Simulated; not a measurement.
# Ni2P4, PBE with spin-orbit coupling: a self-consistent calculation at fixed positions

Program: an electronic-structure code (development build), plane waves with its own PAW datasets. The cell is strained, with displaced atoms. It was generated, and needn't be a real material.

## Input

Lengths are in Å, energies in eV and positions fractional. Keys for the starting density, mixing and convergence are left out.

```yaml
crystal:
  lattice:
    - [3.184947, 2.764991, -0.24289]
    - [3.396479, -3.004815, -0.101974]
    - [-2.606771, 0.227597, -4.846881]
  atoms:
    - { symbol: Ni, position: [0.98928, 0.004838, 0.990893], spin: 2, spin_axis: [-0.47326, 0.04132, -0.87995] }
    - { symbol: Ni, position: [0.498447, 0.509697, 0.511844], spin: 2, spin_axis: [-0.47326, 0.04132, -0.87995] }
    - { symbol: P, position: [0.299235, 0.586497, 0.829362] }
    - { symbol: P, position: [0.924846, 0.183027, 0.656768] }
    - { symbol: P, position: [0.672927, 0.410911, 0.151785] }
    - { symbol: P, position: [0.067143, 0.820814, 0.326638] }
kpoints:
  mp_grid: { grid: [5, 4, 4], shift: [0.5, 0.0, 0.5] }
magnetization:
  noncollinear: true
  spin_orbit: true
scf:
  occupations: { method: fermi_dirac }
hamiltonian:
  pseudopotentials: { kind: paw_fr }
  xc: pbe
basis:
  ecutwfc: 420
```

## Result

- Free energy: -14704.3660 eV per cell, -2450.7277 eV per atom (its zero depends on the PAW datasets)
- Energy extrapolated to zero smearing: -14704.3621 eV per cell
- Valence electrons: 56
- k-points at the start of the run: 80
- Spin: spinor wavefunctions, with every site's spin moment under 0.01 μB

Electrons near each atom are the smooth valence density's integral over a sphere (radii in Å: Ni 1.38, P 1.39). The spheres may overlap, only waves up to 11 Å⁻¹ are summed, and the values aren't ionic charges.

| Atom | Electrons |
|---|---|
| Ni 1 | 18.15 |
| Ni 2 | 18.12 |
| P 3 | 4.98 |
| P 4 | 4.85 |
| P 5 | 4.77 |
| P 6 | 4.77 |

Long-wave Fourier components of the smooth valence density, as its integral over the cell times exp(-iG·r), in electrons:

| h k l | d, Å | Re | Im |
|---|---|---|---|
| 0 0 1 | 4.971 | 0.14 | 2.16 |
| 0 1 0 | 4.226 | -2.51 | 0.39 |
| 1 0 0 | 4.054 | 2.84 | 0.82 |
| 0 1 -1 | 3.954 | 24.9 | -0.76 |
| 1 0 -1 | 3.616 | 24.2 | 1.28 |
| 1 1 -1 | 3.229 | -0.06 | -0.36 |
| 1 1 0 | 2.978 | 32.6 | 0.11 |
| 1 -1 0 | 2.876 | 26.1 | 2.22 |
| 1 0 1 | 2.816 | 25.6 | 0.86 |
| 0 1 1 | 2.784 | 25.2 | -1.53 |
| 0 1 -2 | 2.558 | 3.16 | -3.28 |
| 1 -1 1 | 2.551 | -4.09 | 1.53 |
| 1 1 -2 | 2.501 | 25.3 | 0.23 |
| 0 0 2 | 2.486 | 22.3 | -0.63 |

This state isn't known to be the ground state.
